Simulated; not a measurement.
# Cl6GaCs2, HSE06: a self-consistent calculation at fixed positions

Program: an electronic-structure code (development build), plane waves with its own PAW datasets. The cell is a known structure type with other elements put in, then strained and with its atoms displaced. It was generated, and needn't be a real material.

## Input

Lengths are in Å, energies in eV and positions fractional. Keys for the starting density, mixing and convergence are left out.

```yaml
crystal:
  lattice:
    - [0.091553, 5.203039, 5.031767]
    - [5.160178, 0.053962, 5.069358]
    - [5.209032, 5.289484, 0.005109]
  atoms:
    - { symbol: Cl, position: [0.792039, 0.233872, 0.207577] }
    - { symbol: Cl, position: [0.285272, 0.738507, 0.243597] }
    - { symbol: Cl, position: [0.26629, 0.746832, 0.764582] }
    - { symbol: Cl, position: [0.755898, 0.239592, 0.744665] }
    - { symbol: Cl, position: [0.192073, 0.26473, 0.789525] }
    - { symbol: Cl, position: [0.772785, 0.720734, 0.282069] }
    - { symbol: Ga, position: [0.970459, 0.991072, 0.01405] }
    - { symbol: Cs, position: [0.249351, 0.263862, 0.274164] }
    - { symbol: Cs, position: [0.738848, 0.755967, 0.748528] }
kpoints:
  mp_grid: { grid: [2, 2, 2], shift: [0, 0, 0] }
magnetization:
  spin_polarized: false
scf:
  occupations: { method: fermi_dirac }
hamiltonian:
  pseudopotentials: { kind: paw }
  xc: hse06
basis:
  ecutwfc: 420
```

## Result

The hybrid ran on the mesh above. Its free energy and density were then corrected to a 3×3×3 mesh, by adding the change that a PBE run showed between the two meshes.

- Free energy: -21626.8753 eV per cell, -2402.9861 eV per atom (its zero depends on the PAW datasets)
- Valence electrons: 73
- k-points at the start of the run: 8
- Spin: not polarised

Electrons near each atom are the smooth valence density's integral over a sphere (radii in Å: Cl 1.28, Ga 1.40, Cs 1.40). The spheres may overlap, only waves up to 11 Å⁻¹ are summed, and the values aren't ionic charges.

| Atom | Electrons |
|---|---|
| Cl 1 | 6.19 |
| Cl 2 | 6.10 |
| Cl 3 | 6.14 |
| Cl 4 | 6.17 |
| Cl 5 | 6.12 |
| Cl 6 | 6.18 |
| Ga 7 | 11.75 |
| Cs 8 | 6.70 |
| Cs 9 | 6.70 |

Long-wave Fourier components of the smooth valence density, as its integral over the cell times exp(-iG·r), in electrons:

| h k l | d, Å | Re | Im |
|---|---|---|---|
| 1 1 1 | 5.985 | 14.8 | 1.52 |
| 0 0 1 | 5.976 | 12.7 | -0.76 |
| 0 1 0 | 5.904 | 9.84 | 0.69 |
| 1 0 0 | 5.846 | 13.5 | 2.31 |
| 1 0 1 | 5.218 | 9.80 | 0.21 |
| 0 1 1 | 5.137 | 10.5 | -1.17 |
| 1 1 0 | 5.048 | 10.1 | -0.80 |
| 1 1 2 | 3.711 | 9.04 | -3.88 |
| 0 1 -1 | 3.640 | 9.27 | -1.39 |
| 2 1 1 | 3.616 | 9.00 | 1.92 |
| 1 2 1 | 3.616 | 8.89 | 1.14 |
| 1 -1 0 | 3.612 | 8.83 | 6.44 |
| 1 0 -1 | 3.585 | 9.92 | 1.58 |
| 1 0 2 | 3.159 | 11.7 | 0.36 |

This state isn't known to be the ground state.
